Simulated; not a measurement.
# Au2Gd2, PBE +U: a self-consistent calculation at fixed positions

Program: an electronic-structure code (development build), plane waves with its own PAW datasets. The cell matches entry 1510156 of the Crystallography Open Database, at 0.968 times its volume per atom.

## Input

Lengths are in Å, energies in eV and positions fractional. Keys for the starting density, mixing and convergence are left out.

```yaml
crystal:
  lattice:
    - [3.55396822, 3.55396822, 0.0]
    - [0.0, 3.55396822, 3.55396822]
    - [3.55396822, 0.0, 3.55396822]
  atoms:
    - { symbol: Au, position: [0.0, 0.0, 0.0], spin: 0.0 }
    - { symbol: Au, position: [0.5, 0.5, 0.5], spin: 0.0 }
    - { symbol: Gd, position: [0.25, 0.25, 0.25], spin: 7.0 }
    - { symbol: Gd, position: [0.75, 0.75, 0.75], spin: 7.0 }
kpoints:
  mp_grid: { grid: [5, 5, 5], shift: [0.0, 0.0, 0.0] }
magnetization:
  spin_polarized: true
scf:
  occupations: { method: methfessel_paxton, width: 0.0542 }
hamiltonian:
  pseudopotentials: { kind: paw }
  xc: pbe
  hubbard:
    projectors: all-electron-ortho-atomic
    sites: [{ species: Gd, l: f, u_eff: 5.05 }]
basis:
  ecutwfc: 420
```

## Result

- Free energy: -44965.9089 eV per cell, -11241.4772 eV per atom (its zero depends on the PAW datasets)
- Energy extrapolated to zero smearing: -44965.9091 eV per cell
- Valence electrons: 74
- k-points at the start of the run: 10
- Spin: collinear
- Total spin moment of the cell: about 15.3 μB

Electrons near each atom are the smooth valence density's integral over a sphere (radii in Å: Au 1.40, Gd 1.40). The spheres may overlap, only waves up to 11 Å⁻¹ are summed, and the values aren't ionic charges. The spin moments are the program's own, from other spheres that don't overlap.

| Atom | Electrons | Spin moment, μB |
|---|---|---|
| Au 1 | 17.93 | 0.07 |
| Au 2 | 17.93 | 0.07 |
| Gd 3 | 15.76 | 7.25 |
| Gd 4 | 15.76 | 7.25 |

Long-wave Fourier components of the smooth valence density, as its integral over the cell times exp(-iG·r), in electrons:

| h k l | d, Å | Re | Im |
|---|---|---|---|
| 0 1 1 | 3.554 | 3.10 | 0.00 |
| 1 0 1 | 3.554 | 3.10 | 0.00 |
| 1 1 0 | 3.554 | 3.10 | 0.00 |
| 1 2 1 | 2.513 | 36.9 | 0.00 |
| 2 1 1 | 2.513 | 36.9 | 0.00 |
| 0 1 -1 | 2.513 | 36.9 | 0.00 |
| 1 0 -1 | 2.513 | 36.9 | 0.00 |
| 1 1 2 | 2.513 | 36.9 | 0.00 |
| 1 -1 0 | 2.513 | 36.9 | 0.00 |
| 0 0 2 | 2.052 | 0.94 | 0.00 |
| 0 2 0 | 2.052 | 0.94 | 0.00 |
| 2 0 0 | 2.052 | 0.94 | 0.00 |
| 2 2 2 | 2.052 | 0.94 | 0.00 |
| 0 2 2 | 1.777 | 21.8 | 0.00 |

This state isn't known to be the ground state.
